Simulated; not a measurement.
# Mn2Sn2O6, PBE: a self-consistent calculation at fixed positions

Program: an electronic-structure code (development build), plane waves with its own PAW datasets. The cell matches entry 1004021 of the Crystallography Open Database, at 1.020 times its volume per atom.

## Input

Lengths are in Å, energies in eV and positions fractional. Keys for the starting density, mixing and convergence are left out.

```yaml
crystal:
  lattice:
    - [0.0, -3.049773, 4.449419]
    - [2.517908, -1.720825, -4.449419]
    - [3.260389, 1.720825, 4.449419]
  atoms:
    - { symbol: Mn, position: [0.6383, 0.3617, 0.0851] }
    - { symbol: Mn, position: [0.3617, 0.6383, 0.9149] }
    - { symbol: Sn, position: [0.8488, 0.1512, 0.4536] }
    - { symbol: Sn, position: [0.1512, 0.8488, 0.5464] }
    - { symbol: O, position: [0.04, 0.557, 0.744] }
    - { symbol: O, position: [0.443, 0.227, 0.744] }
    - { symbol: O, position: [0.773, 0.96, 0.744] }
    - { symbol: O, position: [0.96, 0.443, 0.256] }
    - { symbol: O, position: [0.557, 0.773, 0.256] }
    - { symbol: O, position: [0.227, 0.04, 0.256] }
kpoints:
  mp_grid: { grid: [4, 4, 4], shift: [0.0, 0.0, 0.0] }
magnetization:
  spin_polarized: false
scf:
  occupations: { method: fermi_dirac }
  lower_state_search: "off"
hamiltonian:
  pseudopotentials: { kind: paw }
  xc: pbe
basis:
  ecutwfc: 420
```

## Result

- Free energy: -23245.4525 eV per cell, -2324.5452 eV per atom (its zero depends on the PAW datasets)
- Energy extrapolated to zero smearing: -23245.2421 eV per cell
- Valence electrons: 94
- k-points at the start of the run: 14
- Spin: not polarised

Electrons near each atom are the smooth valence density's integral over a sphere (radii in Å: Mn 1.40, Sn 1.40, O 0.95). The spheres may overlap, only waves up to 11 Å⁻¹ are summed, and the values aren't ionic charges.

| Atom | Electrons |
|---|---|
| Mn 1 | 14.17 |
| Mn 2 | 14.17 |
| Sn 3 | 12.65 |
| Sn 4 | 12.65 |
| O 5 | 5.67 |
| O 6 | 5.67 |
| O 7 | 5.67 |
| O 8 | 5.67 |
| O 9 | 5.67 |
| O 10 | 5.67 |

Long-wave Fourier components of the smooth valence density, as its integral over the cell times exp(-iG·r), in electrons:

| h k l | d, Å | Re | Im |
|---|---|---|---|
| 0 0 1 | 4.867 | -0.11 | 0.00 |
| 1 0 0 | 4.449 | -2.03 | 0.00 |
| 1 -1 1 | 4.449 | -2.03 | 0.00 |
| 0 1 0 | 4.449 | -2.03 | 0.00 |
| 1 0 1 | 3.935 | -14.2 | 0.00 |
| 0 1 -1 | 3.935 | -14.2 | 0.00 |
| 1 -1 0 | 3.935 | -14.2 | 0.00 |
| 1 -1 2 | 2.876 | -28.0 | 0.00 |
| 1 0 -1 | 2.876 | -28.0 | 0.00 |
| 0 1 1 | 2.876 | -28.0 | 0.00 |
| 2 -1 1 | 2.697 | 22.4 | 0.00 |
| 1 1 0 | 2.697 | 22.4 | 0.00 |
| 1 -2 1 | 2.697 | 22.4 | 0.00 |
| 1 0 2 | 2.476 | 5.96 | 0.00 |

This state isn't known to be the ground state.
